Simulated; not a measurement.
# ZnP2Rb4, PBE with spin-orbit coupling: a self-consistent calculation at fixed positions

Program: an electronic-structure code (development build), plane waves with its own PAW datasets. The cell is a known structure type with other elements put in, at an estimated volume, with no exact symmetry. It was generated, and needn't be a real material.

## Input

Lengths are in Å, energies in eV and positions fractional. Keys for the starting density, mixing and convergence are left out.

```yaml
crystal:
  lattice:
    - [5.75227073, -0.09141074, -0.06658722]
    - [-2.95529941, 5.0952653, 0.02125001]
    - [-0.04950798, -3.38773267, 8.8969444]
  atoms:
    - { symbol: Zn, position: [0.9967, 0.983328, 0.008269] }
    - { symbol: P, position: [0.094984, 0.19303, 0.253147] }
    - { symbol: P, position: [0.899935, 0.837036, 0.752513] }
    - { symbol: Rb, position: [0.378566, 0.769819, 0.153559] }
    - { symbol: Rb, position: [0.59898, 0.209442, 0.824298] }
    - { symbol: Rb, position: [0.216486, 0.414209, 0.624197] }
    - { symbol: Rb, position: [0.792897, 0.596816, 0.381308] }
kpoints:
  mp_grid: { grid: [4, 4, 2], shift: [0.5, 0.0, 0.5] }
magnetization:
  noncollinear: true
  spin_orbit: true
scf:
  occupations: { method: fermi_dirac }
hamiltonian:
  pseudopotentials: { kind: paw_fr }
  xc: pbe
basis:
  ecutwfc: 420
```

## Result

- Free energy: -17904.3781 eV per cell, -2557.7683 eV per atom (its zero depends on the PAW datasets)
- Energy extrapolated to zero smearing: -17904.3778 eV per cell
- Valence electrons: 58
- k-points at the start of the run: 16
- Spin: spinor wavefunctions, with every site's spin moment under 0.01 μB

Electrons near each atom are the smooth valence density's integral over a sphere (radii in Å: Zn 1.40, P 1.39, Rb 1.40). The spheres may overlap, only waves up to 11 Å⁻¹ are summed, and the values aren't ionic charges.

| Atom | Electrons |
|---|---|
| Zn 1 | 11.43 |
| P 2 | 4.45 |
| P 3 | 4.39 |
| Rb 4 | 7.48 |
| Rb 5 | 7.48 |
| Rb 6 | 7.48 |
| Rb 7 | 7.47 |

Long-wave Fourier components of the smooth valence density, as its integral over the cell times exp(-iG·r), in electrons:

| h k l | d, Å | Re | Im |
|---|---|---|---|
| 0 0 1 | 8.887 | 7.99 | 0.18 |
| 1 -1 0 | 4.992 | 11.2 | -0.18 |
| 0 1 -1 | 4.964 | 10.4 | 1.10 |
| 1 0 0 | 4.828 | 9.60 | -0.46 |
| 0 1 0 | 4.712 | 5.06 | 1.27 |
| 1 -1 1 | 4.707 | 4.25 | -0.76 |
| 1 0 -1 | 4.657 | 5.59 | 0.99 |
| 0 0 2 | 4.444 | -2.39 | -1.60 |
| 1 -1 -1 | 4.068 | 0.69 | 0.12 |
| 0 1 -2 | 4.034 | 1.65 | 2.92 |
| 1 0 1 | 3.921 | 1.26 | -2.00 |
| 1 0 -2 | 3.661 | 24.6 | 0.32 |
| 0 1 1 | 3.656 | 24.3 | 1.78 |
| 1 -1 2 | 3.640 | 23.8 | -0.95 |

This state isn't known to be the ground state.
